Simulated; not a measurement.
# NaBa2ReO6, PBE: a self-consistent calculation at fixed positions

Program: an electronic-structure code (development build), plane waves with its own PAW datasets. The cell is strained, with displaced atoms. It was generated, and needn't be a real material.

## Input

Lengths are in Å, energies in eV and positions fractional. Keys for the starting density, mixing and convergence are left out.

```yaml
crystal:
  lattice:
    - [-0.075321, 4.048047, 4.00694]
    - [4.015883, -0.004817, 3.936435]
    - [4.020113, 3.981773, -0.009047]
  atoms:
    - { symbol: Na, position: [0.490059, 0.495848, 0.510472] }
    - { symbol: Ba, position: [0.240726, 0.237816, 0.252028] }
    - { symbol: Ba, position: [0.756711, 0.746911, 0.768999] }
    - { symbol: Re, position: [0.02237, 0.990798, 0.996658] }
    - { symbol: O, position: [0.777912, 0.212503, 0.229699] }
    - { symbol: O, position: [0.214185, 0.791288, 0.236962] }
    - { symbol: O, position: [0.220576, 0.765543, 0.799243] }
    - { symbol: O, position: [0.781461, 0.239164, 0.759176] }
    - { symbol: O, position: [0.225567, 0.220669, 0.760158] }
    - { symbol: O, position: [0.742985, 0.808022, 0.212338] }
kpoints:
  mp_grid: { grid: [4, 4, 4], shift: [0.0, 0.0, 0.0] }
magnetization:
  spin_polarized: false
scf:
  occupations: { method: fermi_dirac }
  lower_state_search: "off"
hamiltonian:
  pseudopotentials: { kind: paw }
  xc: pbe
basis:
  ecutwfc: 420
```

## Result

- Free energy: -27664.4185 eV per cell, -2766.4418 eV per atom (its zero depends on the PAW datasets)
- Energy extrapolated to zero smearing: -27664.4184 eV per cell
- Valence electrons: 80
- k-points at the start of the run: 36
- Spin: not polarised

Electrons near each atom are the smooth valence density's integral over a sphere (radii in Å: Na 1.40, Ba 1.40, Re 1.40, O 0.95). The spheres may overlap, only waves up to 11 Å⁻¹ are summed, and the values aren't ionic charges.

| Atom | Electrons |
|---|---|
| Na 1 | 8.80 |
| Ba 2 | 7.43 |
| Ba 3 | 7.42 |
| Re 4 | 16.32 |
| O 5 | 5.80 |
| O 6 | 5.89 |
| O 7 | 5.91 |
| O 8 | 5.76 |
| O 9 | 5.90 |
| O 10 | 5.78 |

Long-wave Fourier components of the smooth valence density, as its integral over the cell times exp(-iG·r), in electrons:

| h k l | d, Å | Re | Im |
|---|---|---|---|
| 1 0 0 | 4.719 | 8.72 | -1.69 |
| 0 0 1 | 4.617 | 8.63 | 0.58 |
| 0 1 0 | 4.609 | 10.1 | 0.03 |
| 1 1 1 | 4.603 | 7.02 | -0.69 |
| 0 1 1 | 4.055 | 18.1 | 0.00 |
| 1 0 1 | 4.016 | 17.5 | 0.14 |
| 1 1 0 | 3.975 | 17.9 | -0.95 |
| 1 -1 0 | 2.879 | 12.4 | -0.26 |
| 1 0 -1 | 2.867 | 12.3 | -0.80 |
| 2 1 1 | 2.847 | 12.1 | -2.27 |
| 1 1 2 | 2.829 | 12.1 | 1.89 |
| 1 2 1 | 2.811 | 12.6 | -1.39 |
| 0 1 -1 | 2.804 | 12.3 | 5.25 |
| 1 -1 -1 | 2.467 | -2.15 | -1.99 |

This state isn't known to be the ground state.
